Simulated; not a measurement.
# Mo2As4, r2SCAN: a self-consistent calculation at fixed positions

Program: an electronic-structure code (development build), plane waves with its own PAW datasets. The cell is a slab in vacuum. It was generated, and needn't be a real material.

## Input

Lengths are in Å, energies in eV and positions fractional. Keys for the starting density, mixing and convergence are left out.

```yaml
crystal:
  lattice:
    - [4.78249, 0.0, 0.0]
    - [-1.257264, 6.804278, 0.0]
    - [0.0, 0.0, 19.28567473]
  atoms:
    - { symbol: Mo, position: [0.202773, 0.799344, 0.55925836] }
    - { symbol: Mo, position: [0.603031, 0.297097, 0.44074165] }
    - { symbol: As, position: [0.270614, 0.006866, 0.455719] }
    - { symbol: As, position: [0.563337, 0.077883, 0.54721192] }
    - { symbol: As, position: [0.720476, 0.647269, 0.51748709] }
    - { symbol: As, position: [0.114583, 0.397979, 0.47064754] }
kpoints:
  mp_grid: { grid: [4, 3, 1], shift: [0.0, 0.5, 0.0] }
magnetization:
  spin_polarized: false
scf:
  occupations: { method: cold, width: 0.0322 }
  lower_state_search: "off"
hamiltonian:
  pseudopotentials: { kind: paw }
  xc: r2scan
efield:
  axis: 3
  dipole_correction: true
basis:
  ecutwfc: 500
```

## Result

- Free energy: -29386.1978 eV per cell, -4897.6996 eV per atom (its zero depends on the PAW datasets)
- Energy extrapolated to zero smearing: -29386.1981 eV per cell
- Valence electrons: 88
- k-points at the start of the run: 7
- Spin: not polarised

Electrons near each atom are the smooth valence density's integral over a sphere (radii in Å: Mo 1.40, As 1.40). The spheres may overlap, only waves up to 11 Å⁻¹ are summed, and the values aren't ionic charges.

| Atom | Electrons |
|---|---|
| Mo 1 | 12.60 |
| Mo 2 | 12.65 |
| As 3 | 14.39 |
| As 4 | 14.32 |
| As 5 | 13.94 |
| As 6 | 13.99 |

Long-wave Fourier components of the smooth valence density, as its integral over the cell times exp(-iG·r), in electrons:

| h k l | d, Å | Re | Im |
|---|---|---|---|
| 0 0 1 | 19.286 | -83.4 | -0.84 |
| 0 0 2 | 9.643 | 70.7 | 1.61 |
| 0 1 0 | 6.804 | 6.70 | -4.32 |
| 0 0 3 | 6.429 | -52.7 | -2.25 |
| 0 1 1 | 6.417 | -15.0 | 7.36 |
| 0 1 -1 | 6.417 | 3.42 | 0.43 |
| 0 1 2 | 5.559 | 20.0 | -8.93 |
| 0 1 -2 | 5.559 | -13.4 | 3.55 |
| 0 0 4 | 4.821 | 33.0 | 2.73 |
| 1 0 0 | 4.703 | -11.4 | -7.27 |
| 0 1 3 | 4.673 | -20.9 | 8.80 |
| 0 1 -3 | 4.673 | 21.5 | -6.91 |
| 1 0 1 | 4.569 | 8.78 | 5.83 |
| 1 0 -1 | 4.569 | 12.3 | 7.39 |

This state isn't known to be the ground state.
